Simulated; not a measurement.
# Lu2Cl2O4H4, PBE: a self-consistent calculation at fixed positions

Program: an electronic-structure code (development build), plane waves with its own PAW datasets. The cell is strained, with displaced atoms. It was generated, and needn't be a real material.

## Input

Lengths are in Å, energies in eV and positions fractional. Keys for the starting density, mixing and convergence are left out.

```yaml
crystal:
  lattice:
    - [6.115738, -0.000113, 0.038546]
    - [-6.4e-05, 3.392991, 0.017069]
    - [-1.628302, 0.030788, 6.319549]
  atoms:
    - { symbol: Lu, position: [0.274584, 0.243539, 0.111072] }
    - { symbol: Lu, position: [0.709037, 0.736032, 0.877738] }
    - { symbol: Cl, position: [0.235798, 0.741844, 0.423232] }
    - { symbol: Cl, position: [0.781122, 0.268259, 0.585198] }
    - { symbol: O, position: [0.107527, 0.76068, 0.907065] }
    - { symbol: O, position: [0.893452, 0.264788, 0.084596] }
    - { symbol: H, position: [0.143226, 0.748684, 0.75903] }
    - { symbol: H, position: [0.857256, 0.257686, 0.23258] }
    - { symbol: O, position: [0.541515, 0.727211, 0.156983] }
    - { symbol: O, position: [0.458283, 0.268686, 0.847433] }
    - { symbol: H, position: [0.638155, 0.739253, 0.2969] }
    - { symbol: H, position: [0.356466, 0.248921, 0.705521] }
kpoints:
  mp_grid: { grid: [3, 5, 3], shift: [0.0, 0.5, 0.0] }
magnetization:
  spin_polarized: false
scf:
  occupations: { method: fermi_dirac }
  lower_state_search: "off"
hamiltonian:
  pseudopotentials: { kind: paw }
  xc: pbe
basis:
  ecutwfc: 420
```

## Result

- Free energy: -33971.0016 eV per cell, -2830.9168 eV per atom (its zero depends on the PAW datasets)
- Energy extrapolated to zero smearing: -33971.0016 eV per cell
- Valence electrons: 92
- k-points at the start of the run: 23
- Spin: not polarised

Electrons near each atom are the smooth valence density's integral over a sphere (radii in Å: Lu 1.40, Cl 1.28, O 0.95, H 0.66). The spheres may overlap, only waves up to 11 Å⁻¹ are summed, and the values aren't ionic charges.

| Atom | Electrons |
|---|---|
| Lu 1 | 23.06 |
| Lu 2 | 23.06 |
| Cl 3 | 6.30 |
| Cl 4 | 6.31 |
| O 5 | 5.86 |
| O 6 | 5.85 |
| H 7 | 0.88 |
| H 8 | 0.88 |
| O 9 | 5.92 |
| O 10 | 5.93 |
| H 11 | 1.07 |
| H 12 | 1.01 |

Long-wave Fourier components of the smooth valence density, as its integral over the cell times exp(-iG·r), in electrons:

| h k l | d, Å | Re | Im |
|---|---|---|---|
| 0 0 1 | 6.330 | 38.5 | 1.61 |
| 1 0 0 | 5.932 | -9.44 | -0.59 |
| 1 0 -1 | 4.974 | 18.7 | 0.00 |
| 1 0 1 | 3.882 | -28.1 | -1.93 |
| 0 1 0 | 3.393 | -3.01 | -0.04 |
| 0 0 2 | 3.165 | 6.45 | 0.31 |
| 1 0 -2 | 3.126 | 26.9 | -0.44 |
| 0 1 1 | 3.003 | -17.6 | -2.29 |
| 2 0 -1 | 2.979 | -20.5 | -2.43 |
| 0 1 -1 | 2.978 | 16.0 | -0.14 |
| 2 0 0 | 2.966 | -28.4 | -2.54 |
| 1 1 0 | 2.948 | -21.9 | -4.93 |
| 1 -1 0 | 2.942 | 24.4 | -0.80 |
| 1 -1 -1 | 2.811 | 19.5 | -1.71 |

This state isn't known to be the ground state.
